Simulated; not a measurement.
# Gd4Pd2, a composed functional: a self-consistent calculation at fixed positions

Program: an electronic-structure code (development build), plane waves with its own PAW datasets. The cell is a known structure type with other elements put in, at an estimated volume. It was generated, and needn't be a real material.

## Input

Lengths are in Å, energies in eV and positions fractional. Keys for the starting density, mixing and convergence are left out.

```yaml
crystal:
  lattice:
    - [0.0, 0.0, 5.94469521]
    - [3.65815881, -3.65815881, 2.97234811]
    - [3.65815881, 3.65815881, -2.97234811]
  atoms:
    - { symbol: Gd, position: [0.6635, 0.5, 0.827] }
    - { symbol: Gd, position: [0.1635, 0.173, 0.5] }
    - { symbol: Gd, position: [0.3365, 0.5, 0.173] }
    - { symbol: Gd, position: [0.8365, 0.827, 0.5] }
    - { symbol: Pd, position: [0.25, 0.0, 0.0] }
    - { symbol: Pd, position: [0.75, 0.0, 0.0] }
kpoints:
  mp_grid: { grid: [4, 4, 4], shift: [0.0, 0.0, 0.0] }
magnetization:
  spin_polarized: false
scf:
  occupations: { method: gaussian, width: 0.2731 }
  lower_state_search: standard
hamiltonian:
  pseudopotentials: { kind: paw }
  xc: { exchange: r2scan, correlation: pbesol }
basis:
  ecutwfc: 500
```

## Result

- Free energy: -51389.3320 eV per cell, -8564.8887 eV per atom (its zero depends on the PAW datasets)
- Energy extrapolated to zero smearing: -51389.1738 eV per cell
- Valence electrons: 108
- k-points at the start of the run: 36 (the crystal's symmetry wasn't imposed)
- Spin: not polarised

Electrons near each atom are the smooth valence density's integral over a sphere (radii in Å: Gd 1.40, Pd 1.40). The spheres may overlap, only waves up to 11 Å⁻¹ are summed, and the values aren't ionic charges.

| Atom | Electrons |
|---|---|
| Gd 1 | 15.88 |
| Gd 2 | 15.88 |
| Gd 3 | 15.88 |
| Gd 4 | 15.87 |
| Pd 5 | 17.33 |
| Pd 6 | 17.33 |

Long-wave Fourier components of the smooth valence density, as its integral over the cell times exp(-iG·r), in electrons:

| h k l | d, Å | Re | Im |
|---|---|---|---|
| 0 0 1 | 5.173 | 15.4 | 0.00 |
| 0 1 0 | 5.173 | 15.4 | 0.00 |
| 0 1 1 | 3.658 | 4.24 | 0.00 |
| 0 1 -1 | 3.658 | 4.23 | 0.00 |
| 2 1 -1 | 2.972 | 18.6 | 0.00 |
| 1 1 -2 | 2.866 | -30.8 | 0.00 |
| 1 2 -1 | 2.866 | 30.8 | 0.00 |
| 1 0 -2 | 2.866 | 30.8 | 0.00 |
| 1 2 0 | 2.866 | -30.8 | 0.00 |
| 1 1 1 | 2.866 | 30.8 | 0.00 |
| 1 -1 -1 | 2.866 | -30.8 | 0.00 |
| 1 0 1 | 2.866 | -30.8 | 0.00 |
| 1 -1 0 | 2.866 | 30.8 | 0.00 |
| 0 0 2 | 2.587 | 28.4 | 0.00 |

This state isn't known to be the ground state.
